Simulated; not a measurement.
# Sr8F15O, r2SCAN: a self-consistent calculation at fixed positions

Program: an electronic-structure code (development build), plane waves with its own PAW datasets. The cell is a crystal's, with a point defect. It was generated, and needn't be a real material.

## Input

Lengths are in Å, energies in eV and positions fractional. Keys for the starting density, mixing and convergence are left out.

```yaml
crystal:
  lattice:
    - [0.0, 5.79624551, 5.79624551]
    - [5.79624551, 0.0, 5.79624551]
    - [5.79624551, 5.79624551, 0.0]
  atoms:
    - { symbol: Sr, position: [0.006817408, 0.006817408, 0.006817408] }
    - { symbol: Sr, position: [0.006817408, 0.006817408, 0.479547776] }
    - { symbol: Sr, position: [0.006817408, 0.479547776, 0.006817408] }
    - { symbol: Sr, position: [0.0, 0.5, 0.5] }
    - { symbol: Sr, position: [0.479547776, 0.006817408, 0.006817408] }
    - { symbol: Sr, position: [0.5, 0.0, 0.5] }
    - { symbol: Sr, position: [0.5, 0.5, 0.0] }
    - { symbol: Sr, position: [0.5, 0.5, 0.5] }
    - { symbol: F, position: [0.125, 0.125, 0.125] }
    - { symbol: F, position: [0.125, 0.125, 0.625] }
    - { symbol: F, position: [0.125, 0.625, 0.125] }
    - { symbol: F, position: [0.125, 0.625, 0.625] }
    - { symbol: F, position: [0.625, 0.125, 0.125] }
    - { symbol: F, position: [0.625, 0.125, 0.625] }
    - { symbol: F, position: [0.625, 0.625, 0.125] }
    - { symbol: F, position: [0.625, 0.625, 0.625] }
    - { symbol: F, position: [0.375, 0.375, 0.375] }
    - { symbol: F, position: [0.375, 0.375, 0.875] }
    - { symbol: F, position: [0.375, 0.875, 0.375] }
    - { symbol: F, position: [0.375, 0.875, 0.875] }
    - { symbol: F, position: [0.875, 0.375, 0.375] }
    - { symbol: F, position: [0.875, 0.375, 0.875] }
    - { symbol: F, position: [0.875, 0.875, 0.375] }
    - { symbol: O, position: [0.875, 0.875, 0.875], spin: 1.0 }
kpoints:
  mp_grid: { grid: [3, 3, 3], shift: [0.0, 0.0, 0.0] }
magnetization:
  spin_polarized: true
scf:
  occupations: { method: fermi_dirac, width: 0.0674 }
hamiltonian:
  pseudopotentials: { kind: paw }
  xc: r2scan
basis:
  ecutwfc: 500
```

## Result

- Free energy: -41206.7675 eV per cell, -1716.9486 eV per atom (its zero depends on the PAW datasets)
- Energy extrapolated to zero smearing: -41206.7675 eV per cell
- Valence electrons: 191
- k-points at the start of the run: 14 (the crystal's symmetry wasn't imposed)
- Spin: collinear
- Total spin moment of the cell: about 1.0 μB

Electrons near each atom are the smooth valence density's integral over a sphere (radii in Å: Sr 1.40, F 0.96, O 0.95). The spheres may overlap, only waves up to 11 Å⁻¹ are summed, and the values aren't ionic charges. The spin moments are the program's own, from other spheres that don't overlap.

| Atom | Electrons | Spin moment, μB |
|---|---|---|
| Sr 1 | 8.06 | 0.00 |
| Sr 2 | 8.06 | 0.00 |
| Sr 3 | 8.06 | 0.00 |
| Sr 4 | 8.04 | 0.00 |
| Sr 5 | 8.06 | 0.00 |
| Sr 6 | 8.04 | 0.00 |
| Sr 7 | 8.04 | 0.00 |
| Sr 8 | 8.04 | 0.00 |
| F 9 | 6.80 | 0.00 |
| F 10 | 6.75 | 0.00 |
| F 11 | 6.75 | 0.00 |
| F 12 | 6.74 | 0.01 |
| F 13 | 6.74 | 0.01 |
| F 14 | 6.75 | 0.00 |
| F 15 | 6.75 | 0.00 |
| F 16 | 6.75 | 0.00 |
| F 17 | 6.75 | 0.00 |
| F 18 | 6.76 | 0.00 |
| F 19 | 6.76 | 0.00 |
| F 20 | 6.76 | 0.00 |
| F 21 | 6.76 | 0.00 |
| F 22 | 6.76 | 0.00 |
| F 23 | 6.76 | 0.00 |
| O 24 | 5.41 | 0.91 |

Long-wave Fourier components of the smooth valence density, as its integral over the cell times exp(-iG·r), in electrons:

| h k l | d, Å | Re | Im |
|---|---|---|---|
| 0 0 1 | 6.693 | -0.69 | -2.73 |
| 0 1 0 | 6.693 | -0.69 | -2.73 |
| 1 0 0 | 6.693 | -0.69 | -2.73 |
| 1 1 1 | 6.693 | 0.69 | -2.73 |
| 0 1 1 | 5.796 | 0.00 | -3.46 |
| 1 0 1 | 5.796 | 0.00 | -3.58 |
| 1 1 0 | 5.796 | 0.00 | -3.58 |
| 0 1 -1 | 4.099 | -1.00 | 0.00 |
| 1 0 -1 | 4.099 | -0.86 | 0.00 |
| 1 1 2 | 4.099 | 0.87 | 0.00 |
| 1 2 1 | 4.099 | 0.87 | 0.00 |
| 1 -1 0 | 4.099 | -0.86 | 0.00 |
| 2 1 1 | 4.099 | 0.99 | 0.00 |
| 0 1 2 | 3.495 | 0.49 | -1.18 |

This state isn't known to be the ground state.
